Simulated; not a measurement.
# O8I2Cs2, PBE with spin-orbit coupling: a self-consistent calculation at fixed positions

Program: an electronic-structure code (development build), plane waves with its own PAW datasets. The cell is a known structure type with other elements put in, at an estimated volume. It was generated, and needn't be a real material. It carries a charge of -1 e.

## Input

Lengths are in Å, energies in eV and positions fractional. Keys for the starting density, mixing and convergence are left out.

```yaml
crystal:
  lattice:
    - [0.0, 6.025615, 0.0]
    - [6.025615, 0.0, 0.0]
    - [3.012808, 3.012808, -7.764358]
  atoms:
    - { symbol: O, position: [0.6692, 0.4387, 0.123] }
    - { symbol: O, position: [0.1887, 0.4578, 0.623] }
    - { symbol: O, position: [0.2078, 0.4383, 0.123] }
    - { symbol: O, position: [0.1883, 0.9192, 0.623] }
    - { symbol: O, position: [0.0808, 0.8113, 0.377] }
    - { symbol: O, position: [0.5613, 0.7922, 0.877] }
    - { symbol: O, position: [0.5422, 0.8117, 0.377] }
    - { symbol: O, position: [0.5617, 0.3308, 0.877] }
    - { symbol: I, position: [0.5, 0.5, 0.0] }
    - { symbol: I, position: [0.25, 0.75, 0.5] }
    - { symbol: Cs, position: [0.0, 0.0, 0.0] }
    - { symbol: Cs, position: [0.75, 0.25, 0.5] }
kpoints:
  mp_grid: { grid: [3, 3, 3], shift: [0.0, 0.0, 0.5] }
magnetization:
  noncollinear: true
  spin_orbit: true
scf:
  occupations: { method: methfessel_paxton, width: 0.1917 }
hamiltonian:
  pseudopotentials: { kind: paw_fr }
  xc: pbe
total_charge: -1
basis:
  ecutwfc: 420
```

## Result

- Free energy: -30901.6458 eV per cell, -2575.1371 eV per atom (its zero depends on the PAW datasets)
- Energy extrapolated to zero smearing: -30901.6451 eV per cell
- Valence electrons: 101
- k-points at the start of the run: 6
- Spin: spinor wavefunctions, with every site's spin moment under 0.01 μB

Electrons near each atom are the smooth valence density's integral over a sphere (radii in Å: O 0.95, I 1.40, Cs 1.40). The spheres may overlap, only waves up to 11 Å⁻¹ are summed, and the values aren't ionic charges.

| Atom | Electrons |
|---|---|
| O 1 | 5.86 |
| O 2 | 5.86 |
| O 3 | 5.86 |
| O 4 | 5.86 |
| O 5 | 5.86 |
| O 6 | 5.86 |
| O 7 | 5.86 |
| O 8 | 5.86 |
| I 9 | 18.08 |
| I 10 | 18.08 |
| Cs 11 | 6.70 |
| Cs 12 | 6.70 |

Long-wave Fourier components of the smooth valence density, as the integral over the cell of the density times exp(-iG·r), in electrons:

| h k l | d, Å | Re | Im |
|---|---|---|---|
| 0 1 0 | 5.617 | -15.6 | 15.6 |
| 0 1 1 | 5.617 | -15.6 | -15.6 |
| 1 0 1 | 5.617 | -15.6 | 15.6 |
| 1 0 0 | 5.617 | -15.6 | -15.6 |
| 0 1 2 | 3.926 | -20.2 | 20.2 |
| 1 0 2 | 3.926 | -20.2 | -20.2 |
| 0 1 -1 | 3.926 | -20.2 | -20.2 |
| 1 0 -1 | 3.926 | -20.2 | 20.2 |
| 0 0 2 | 3.882 | 33.4 | 0.00 |
| 1 1 2 | 3.735 | 34.9 | 0.00 |
| 1 -1 1 | 3.735 | 34.9 | 0.00 |
| 1 -1 -1 | 3.735 | 34.9 | 0.00 |
| 1 1 0 | 3.735 | 34.9 | 0.00 |
| 0 2 1 | 3.013 | 26.1 | 0.00 |

This state isn't known to be the ground state.
